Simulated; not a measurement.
# ClBr2, PBE0 with spin-orbit coupling: a self-consistent calculation at fixed positions

Program: an electronic-structure code (development build), plane waves with its own PAW datasets. The cell is a known structure type with other elements put in, at an estimated volume. It was generated, and needn't be a real material.

## Input

Lengths are in Å, energies in eV and positions fractional. Keys for the starting density, mixing and convergence are left out.

```yaml
crystal:
  lattice:
    - [3.99979, 0.0, 0.0]
    - [-1.999895, 3.463923, 0.0]
    - [0.0, 0.0, 6.557347]
  atoms:
    - { symbol: Cl, position: [0.0, 0.0, 0.0] }
    - { symbol: Br, position: [0.33333, 0.66667, 0.25] }
    - { symbol: Br, position: [0.66667, 0.33333, 0.75] }
kpoints:
  mp_grid: { grid: [3, 3, 2], shift: [0, 0, 0] }
magnetization:
  noncollinear: true
  spin_orbit: true
scf:
  occupations: { method: fermi_dirac, width: 0.0309 }
hamiltonian:
  pseudopotentials: { kind: paw_fr }
  xc: pbe0
basis:
  ecutwfc: 420
```

## Result

The hybrid ran on the mesh above. Its free energy and density were then corrected to a 5×5×3 mesh, by adding the change that a PBE run showed between the two meshes.

- Free energy: -6645.1193 eV per cell, -2215.0398 eV per atom (its zero depends on the PAW datasets)
- Valence electrons: 21
- k-points at the start of the run: 6
- Spin: spinor wavefunctions, with every site's spin moment under 0.01 μB

Electrons near each atom are the smooth valence density's integral over a sphere (radii in Å: Cl 1.28, Br 1.40). The spheres may overlap, only waves up to 11 Å⁻¹ are summed, and the values aren't ionic charges.

| Atom | Electrons |
|---|---|
| Cl 1 | 5.93 |
| Br 2 | 5.79 |
| Br 3 | 5.79 |

Long-wave Fourier components of the smooth valence density, as its integral over the cell times exp(-iG·r), in electrons:

| h k l | d, Å | Re | Im |
|---|---|---|---|
| 0 0 1 | 6.557 | 5.95 | 0.00 |
| 0 1 0 | 3.464 | 0.53 | 0.00 |
| 1 0 0 | 3.464 | 0.53 | 0.00 |
| 1 -1 0 | 3.464 | 0.53 | 0.00 |
| 0 0 2 | 3.279 | -2.66 | 0.00 |
| 0 1 1 | 3.063 | 8.44 | 0.00 |
| 0 1 -1 | 3.063 | -1.50 | 0.00 |
| 1 0 1 | 3.063 | -1.50 | 0.00 |
| 1 0 -1 | 3.063 | 8.44 | 0.00 |
| 1 -1 1 | 3.063 | 8.44 | 0.00 |
| 1 -1 -1 | 3.063 | -1.50 | 0.00 |
| 0 1 2 | 2.381 | 3.82 | 0.00 |
| 0 1 -2 | 2.381 | 3.78 | 0.00 |
| 1 0 2 | 2.381 | 3.78 | 0.00 |

A later search on this cell and these settings reached a lower state, so the state above isn't the ground state.
